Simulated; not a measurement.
# NaBr6YCs2, PBE: a self-consistent calculation at fixed positions

Program: an electronic-structure code (development build), plane waves with its own PAW datasets. The cell is strained, with displaced atoms. It was generated, and needn't be a real material.

## Input

Lengths are in Å, energies in eV and positions fractional. Keys for the starting density, mixing and convergence are left out.

```yaml
crystal:
  lattice:
    - [0.212015, 5.841168, 5.631432]
    - [5.784442, 0.138092, 5.705355]
    - [5.838389, 5.969038, 0.084145]
  atoms:
    - { symbol: Na, position: [0.504235, 0.472877, 0.515725] }
    - { symbol: Br, position: [0.74191, 0.252843, 0.266315] }
    - { symbol: Br, position: [0.25046, 0.752841, 0.237865] }
    - { symbol: Br, position: [0.246992, 0.755561, 0.745168] }
    - { symbol: Br, position: [0.759717, 0.251581, 0.742683] }
    - { symbol: Br, position: [0.249145, 0.252549, 0.75636] }
    - { symbol: Br, position: [0.752232, 0.755691, 0.239602] }
    - { symbol: "Y", position: [0.003482, 0.996759, 0.999656] }
    - { symbol: Cs, position: [0.254448, 0.261446, 0.23524] }
    - { symbol: Cs, position: [0.749492, 0.756024, 0.746399] }
kpoints:
  mp_grid: { grid: [3, 3, 3], shift: [0.0, 0.0, 0.5] }
magnetization:
  spin_polarized: false
scf:
  occupations: { method: fermi_dirac }
  lower_state_search: "off"
hamiltonian:
  pseudopotentials: { kind: paw }
  xc: pbe
basis:
  ecutwfc: 420
```

## Result

- Free energy: -33394.0437 eV per cell, -3339.4044 eV per atom (its zero depends on the PAW datasets)
- Energy extrapolated to zero smearing: -33394.0437 eV per cell
- Valence electrons: 80
- k-points at the start of the run: 14
- Spin: not polarised

Electrons near each atom are the smooth valence density's integral over a sphere (radii in Å: Na 1.40, Br 1.40, Y 1.40, Cs 1.40). The spheres may overlap, only waves up to 11 Å⁻¹ are summed, and the values aren't ionic charges.

| Atom | Electrons |
|---|---|
| Na 1 | 8.32 |
| Br 2 | 6.10 |
| Br 3 | 6.09 |
| Br 4 | 6.10 |
| Br 5 | 6.10 |
| Br 6 | 6.12 |
| Br 7 | 6.11 |
| Y 8 | 8.70 |
| Cs 9 | 6.67 |
| Cs 10 | 6.67 |

Long-wave Fourier components of the smooth valence density, as its integral over the cell times exp(-iG·r), in electrons:

| h k l | d, Å | Re | Im |
|---|---|---|---|
| 1 1 1 | 6.771 | 0.35 | -0.34 |
| 0 0 1 | 6.636 | 1.29 | 0.89 |
| 0 1 0 | 6.562 | 0.88 | -1.21 |
| 1 0 0 | 6.446 | 0.76 | 0.03 |
| 1 0 1 | 5.831 | 14.9 | -2.02 |
| 0 1 1 | 5.699 | 14.8 | 1.83 |
| 1 1 0 | 5.625 | 14.7 | 1.90 |
| 1 1 2 | 4.173 | 15.0 | -0.06 |
| 1 2 1 | 4.060 | 14.6 | 2.02 |
| 2 1 1 | 4.050 | 14.7 | 0.18 |
| 0 1 -1 | 4.047 | 14.4 | 2.14 |
| 1 -1 0 | 3.985 | 14.5 | -1.55 |
| 1 0 -1 | 3.949 | 14.5 | -1.54 |
| 2 1 2 | 3.553 | -2.67 | 0.43 |

This state isn't known to be the ground state.
